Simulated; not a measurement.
# Ag4Tb2, r2SCAN: a self-consistent calculation at fixed positions

Program: an electronic-structure code (development build), plane waves with its own PAW datasets. The cell matches entry 1509722 of the Crystallography Open Database, at 1.039 times its volume per atom.

## Input

Lengths are in Å, energies in eV and positions fractional. Keys for the starting density, mixing and convergence are left out.

```yaml
crystal:
  lattice:
    - [0.0, 3.75690509, 0.0]
    - [1.87845254, -1.87845254, 4.68524251]
    - [-3.75690509, 0.0, 9.37048503]
  atoms:
    - { symbol: Ag, position: [0.1625, 0.325, 0.1625] }
    - { symbol: Ag, position: [0.6625, 0.325, 0.6625] }
    - { symbol: Ag, position: [0.3375, 0.675, 0.3375] }
    - { symbol: Ag, position: [0.8375, 0.675, 0.8375] }
    - { symbol: Tb, position: [0.0, 0.0, 0.0], spin: 6.0 }
    - { symbol: Tb, position: [0.5, 0.0, 0.5], spin: -6.0 }
kpoints:
  mp_grid: { grid: [5, 5, 3], shift: [0.0, 0.5, 0.5] }
magnetization:
  spin_polarized: true
scf:
  occupations: { method: cold, width: 0.2269 }
hamiltonian:
  pseudopotentials: { kind: paw }
  xc: r2scan
basis:
  ecutwfc: 500
```

## Result

- Free energy: -50331.2660 eV per cell, -8388.5443 eV per atom (its zero depends on the PAW datasets)
- Energy extrapolated to zero smearing: -50331.2619 eV per cell
- Valence electrons: 114
- k-points at the start of the run: 38 (the crystal's symmetry wasn't imposed)
- Spin: collinear
- Total spin moment of the cell: about 0.0 μB

Electrons near each atom are the smooth valence density's integral over a sphere (radii in Å: Ag 1.40, Tb 1.40). The spheres may overlap, only waves up to 11 Å⁻¹ are summed, and the values aren't ionic charges. The spin moments are the program's own, from other spheres that don't overlap.

| Atom | Electrons | Spin moment, μB |
|---|---|---|
| Ag 1 | 18.11 | 0.00 |
| Ag 2 | 18.11 | 0.00 |
| Ag 3 | 18.11 | 0.00 |
| Ag 4 | 18.11 | 0.00 |
| Tb 5 | 16.67 | 6.02 |
| Tb 6 | 16.67 | -6.02 |

Long-wave Fourier components of the smooth valence density, as its integral over the cell times exp(-iG·r), in electrons:

| h k l | d, Å | Re | Im |
|---|---|---|---|
| 0 1 2 | 4.685 | -7.62 | 0.00 |
| 1 0 1 | 3.487 | 0.07 | 0.00 |
| 1 -1 -1 | 3.487 | 0.07 | 0.00 |
| 0 0 2 | 3.487 | 0.06 | 0.00 |
| 0 1 0 | 3.487 | 0.07 | 0.00 |
| 1 0 -1 | 2.656 | 66.5 | 0.00 |
| 1 -1 1 | 2.656 | 66.5 | 0.00 |
| 0 1 4 | 2.402 | 59.8 | 0.00 |
| 1 1 3 | 2.402 | 59.8 | 0.00 |
| 1 -2 -3 | 2.402 | 59.8 | 0.00 |
| 0 2 2 | 2.402 | 59.8 | 0.00 |
| 0 2 4 | 2.343 | 5.81 | 0.00 |
| 1 -1 -3 | 2.311 | -5.06 | 0.00 |
| 1 0 3 | 2.311 | -5.06 | 0.00 |

This state isn't known to be the ground state. An open f shell has many self-consistent states, and a run often ends in a higher one.
